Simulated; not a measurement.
# Yb2O2Br2, PBE: a self-consistent calculation at fixed positions

Program: an electronic-structure code (development build), plane waves with its own PAW datasets. The cell is a known structure type with other elements put in, then strained and with its atoms displaced. It was generated, and needn't be a real material.

## Input

Lengths are in Å, energies in eV and positions fractional. Keys for the starting density, mixing and convergence are left out.

```yaml
crystal:
  lattice:
    - [4.026609, -0.000219, 0.018835]
    - [-0.000219, 4.107438, 0.035373]
    - [0.031835, 0.059788, 6.838549]
  atoms:
    - { symbol: Yb, position: [0.045494, 0.551078, 0.198732] }
    - { symbol: Yb, position: [0.570318, 0.02242, 0.80655] }
    - { symbol: O, position: [0.95373, 0.981247, 0.002801] }
    - { symbol: O, position: [0.545257, 0.549169, 0.999563] }
    - { symbol: Br, position: [0.025517, 0.440456, 0.607147] }
    - { symbol: Br, position: [0.489118, 0.967544, 0.320115] }
kpoints:
  mp_grid: { grid: [5, 5, 3], shift: [0.5, 0.0, 0.0] }
magnetization:
  spin_polarized: false
scf:
  occupations: { method: fermi_dirac }
  lower_state_search: "off"
hamiltonian:
  pseudopotentials: { kind: paw }
  xc: pbe
basis:
  ecutwfc: 420
```

## Result

- Free energy: -34298.2095 eV per cell, -5716.3682 eV per atom (its zero depends on the PAW datasets)
- Energy extrapolated to zero smearing: -34297.9866 eV per cell
- Valence electrons: 74
- k-points at the start of the run: 38
- Spin: not polarised

Electrons near each atom are the smooth valence density's integral over a sphere (radii in Å: Yb 1.40, O 0.95, Br 1.40). The spheres may overlap, only waves up to 11 Å⁻¹ are summed, and the values aren't ionic charges.

| Atom | Electrons |
|---|---|
| Yb 1 | 22.02 |
| Yb 2 | 22.04 |
| O 3 | 5.62 |
| O 4 | 5.56 |
| Br 5 | 6.18 |
| Br 6 | 6.23 |

Long-wave Fourier components of the smooth valence density, as the integral over the cell of the density times exp(-iG·r), in electrons:

| h k l | d, Å | Re | Im |
|---|---|---|---|
| 0 0 1 | 6.838 | 18.9 | -2.01 |
| 0 1 0 | 4.107 | 1.18 | 4.83 |
| 1 0 0 | 4.027 | 1.00 | 4.70 |
| 0 1 1 | 3.548 | 11.4 | 30.8 |
| 0 1 -1 | 3.494 | -7.12 | -23.2 |
| 1 0 1 | 3.484 | -13.2 | -21.2 |
| 1 0 -1 | 3.455 | 10.2 | 30.0 |
| 0 0 2 | 3.419 | -19.0 | 0.10 |
| 1 -1 0 | 2.876 | -27.4 | 6.73 |
| 1 1 0 | 2.875 | -23.8 | 15.9 |
| 1 1 1 | 2.668 | 1.76 | 6.12 |
| 1 -1 -1 | 2.656 | 5.96 | -0.36 |
| 0 1 2 | 2.650 | 1.52 | 21.0 |
| 1 -1 1 | 2.646 | -4.29 | 2.74 |

This state isn't known to be the ground state.
